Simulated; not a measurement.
# Se4Sn4Tl6Lu2, r2SCAN: a self-consistent calculation at fixed positions

Program: an electronic-structure code (development build), plane waves with its own PAW datasets. The cell is a stack of two films. It was generated, and needn't be a real material.

## Input

Lengths are in Å, energies in eV and positions fractional. Keys for the starting density, mixing and convergence are left out.

```yaml
crystal:
  lattice:
    - [4.277652, 0.057772, -0.023759]
    - [0.059536, 4.451083, 0.007985]
    - [-0.115049, 0.037521, 20.386029]
  atoms:
    - { symbol: Se, position: [0.431936, 0.816858, 0.186198] }
    - { symbol: Se, position: [0.934074, 0.369275, 0.320174] }
    - { symbol: Se, position: [0.440527, 0.148336, 0.442185] }
    - { symbol: Se, position: [0.938466, 0.580317, 0.063547] }
    - { symbol: Sn, position: [0.468348, 0.269234, 0.048571] }
    - { symbol: Sn, position: [0.982641, 0.730415, 0.451568] }
    - { symbol: Sn, position: [0.458252, 0.760802, 0.303858] }
    - { symbol: Sn, position: [0.978055, 0.212356, 0.199454] }
    - { symbol: Tl, position: [0.080966, 0.042231, 0.704673] }
    - { symbol: Tl, position: [0.09726, 0.112105, 0.946638] }
    - { symbol: Tl, position: [0.639883, 0.074528, 0.59002] }
    - { symbol: Tl, position: [0.628392, 0.033437, 0.820671] }
    - { symbol: Tl, position: [0.589751, 0.542896, 0.71114] }
    - { symbol: Tl, position: [0.551141, 0.578757, 0.936816] }
    - { symbol: Lu, position: [0.088235, 0.541582, 0.586291] }
    - { symbol: Lu, position: [0.086187, 0.560157, 0.828897] }
kpoints:
  mp_grid: { grid: [4, 4, 1], shift: [0.0, 0.5, 0.5] }
magnetization:
  spin_polarized: false
scf:
  occupations: { method: fermi_dirac }
  lower_state_search: "off"
hamiltonian:
  pseudopotentials: { kind: paw }
  xc: r2scan
basis:
  ecutwfc: 500
```

## Result

- Free energy: -144304.5444 eV per cell, -9019.0340 eV per atom (its zero depends on the PAW datasets)
- Energy extrapolated to zero smearing: -144304.4253 eV per cell
- Valence electrons: 248
- k-points at the start of the run: 8
- Spin: not polarised

Electrons near each atom are the smooth valence density's integral over a sphere (radii in Å: Se 1.40, Sn 1.40, Tl 1.40, Lu 1.40). The spheres may overlap, only waves up to 11 Å⁻¹ are summed, and the values aren't ionic charges.

| Atom | Electrons |
|---|---|
| Se 1 | 15.18 |
| Se 2 | 15.09 |
| Se 3 | 14.93 |
| Se 4 | 15.11 |
| Sn 5 | 12.41 |
| Sn 6 | 12.14 |
| Sn 7 | 12.27 |
| Sn 8 | 12.20 |
| Tl 9 | 11.45 |
| Tl 10 | 11.48 |
| Tl 11 | 11.47 |
| Tl 12 | 11.52 |
| Tl 13 | 11.45 |
| Tl 14 | 11.53 |
| Lu 15 | 22.87 |
| Lu 16 | 22.93 |

Long-wave Fourier components of the smooth valence density, as its integral over the cell times exp(-iG·r), in electrons:

| h k l | d, Å | Re | Im |
|---|---|---|---|
| 0 0 1 | 20.385 | 1.39 | 11.7 |
| 0 0 2 | 10.193 | -4.84 | 1.72 |
| 0 0 3 | 6.795 | -5.23 | 9.82 |
| 0 0 4 | 5.096 | -5.62 | -17.5 |
| 0 1 0 | 4.450 | -28.8 | 3.41 |
| 0 1 1 | 4.351 | -11.8 | -14.0 |
| 0 1 -1 | 4.344 | -4.15 | 10.7 |
| 1 0 0 | 4.276 | 21.6 | -11.3 |
| 1 0 -1 | 4.195 | -9.12 | -12.1 |
| 1 0 1 | 4.176 | -2.17 | 15.4 |
| 0 1 2 | 4.084 | -5.45 | -8.66 |
| 0 0 5 | 4.077 | 23.3 | -18.2 |
| 0 1 -2 | 4.072 | -5.33 | -10.1 |
| 1 0 -2 | 3.959 | -1.48 | -0.40 |

This state isn't known to be the ground state.
